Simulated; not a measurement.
# Se4Tb2Rb2, PBE +U: a self-consistent calculation at fixed positions

Program: an electronic-structure code (development build), plane waves with its own PAW datasets. The cell matches entry 4318775 of the Crystallography Open Database, at 0.965 times its volume per atom.

## Input

Lengths are in Å, energies in eV and positions fractional. Keys for the starting density, mixing and convergence are left out.

```yaml
crystal:
  lattice:
    - [0.0, 2.40742808, 15.56768709]
    - [-2.0848981, -1.20371404, 15.56768709]
    - [2.0848981, -1.20371404, 15.56768709]
  atoms:
    - { symbol: Se, position: [0.11636, 0.11636, 0.11636] }
    - { symbol: Se, position: [0.61636, 0.61636, 0.61636] }
    - { symbol: Se, position: [0.38364, 0.38364, 0.38364] }
    - { symbol: Se, position: [0.88364, 0.88364, 0.88364] }
    - { symbol: Tb, position: [0.25, 0.25, 0.25], spin: 6.0 }
    - { symbol: Tb, position: [0.75, 0.75, 0.75], spin: -6.0 }
    - { symbol: Rb, position: [0.0, 0.0, 0.0] }
    - { symbol: Rb, position: [0.5, 0.5, 0.5] }
kpoints:
  mp_grid: { grid: [5, 5, 5], shift: [0.5, 0.5, 0.5] }
magnetization:
  spin_polarized: true
scf:
  occupations: { method: fermi_dirac }
hamiltonian:
  pseudopotentials: { kind: paw }
  xc: pbe
  hubbard:
    projectors: all-electron-ortho-atomic
    sites: [{ species: Tb, l: f, u: 3.58, j: 0.56 }]
basis:
  ecutwfc: 420
```

## Result

- Free energy: -48311.7111 eV per cell, -6038.9639 eV per atom (its zero depends on the PAW datasets)
- Energy extrapolated to zero smearing: -48311.7108 eV per cell
- Valence electrons: 120
- k-points at the start of the run: 19
- Spin: collinear
- Total spin moment of the cell: about 0.0 μB

Electrons near each atom are the smooth valence density's integral over a sphere (radii in Å: Se 1.40, Tb 1.40, Rb 1.40). The spheres may overlap, only waves up to 11 Å⁻¹ are summed, and the values aren't ionic charges. The spin moments are the program's own, from other spheres that don't overlap.

| Atom | Electrons | Spin moment, μB |
|---|---|---|
| Se 1 | 15.16 | 0.01 |
| Se 2 | 15.16 | -0.01 |
| Se 3 | 15.16 | 0.01 |
| Se 4 | 15.16 | -0.01 |
| Tb 5 | 16.68 | 5.94 |
| Tb 6 | 16.68 | -5.94 |
| Rb 7 | 7.47 | 0.00 |
| Rb 8 | 7.47 | 0.00 |

Long-wave Fourier components of the smooth valence density, as its integral over the cell times exp(-iG·r), in electrons:

| h k l | d, Å | Re | Im |
|---|---|---|---|
| 2 2 2 | 7.784 | -38.2 | 0.00 |
| 4 4 4 | 3.892 | -2.30 | 0.00 |
| 1 1 0 | 3.569 | -10.3 | 0.00 |
| 0 1 1 | 3.569 | -10.3 | 0.00 |
| 1 0 1 | 3.569 | -10.3 | 0.00 |
| 2 1 1 | 3.450 | -11.5 | 0.00 |
| 1 2 1 | 3.450 | -11.5 | 0.00 |
| 1 1 2 | 3.450 | -11.5 | 0.00 |
| 3 3 2 | 3.071 | 72.4 | 0.00 |
| 2 3 3 | 3.071 | 72.4 | 0.00 |
| 3 2 3 | 3.071 | 72.4 | 0.00 |
| 3 4 3 | 2.857 | 7.57 | 0.00 |
| 4 3 3 | 2.857 | 7.57 | 0.00 |
| 3 3 4 | 2.857 | 7.57 | 0.00 |

This state isn't known to be the ground state. An open f shell has many self-consistent states, and a run often ends in a higher one.
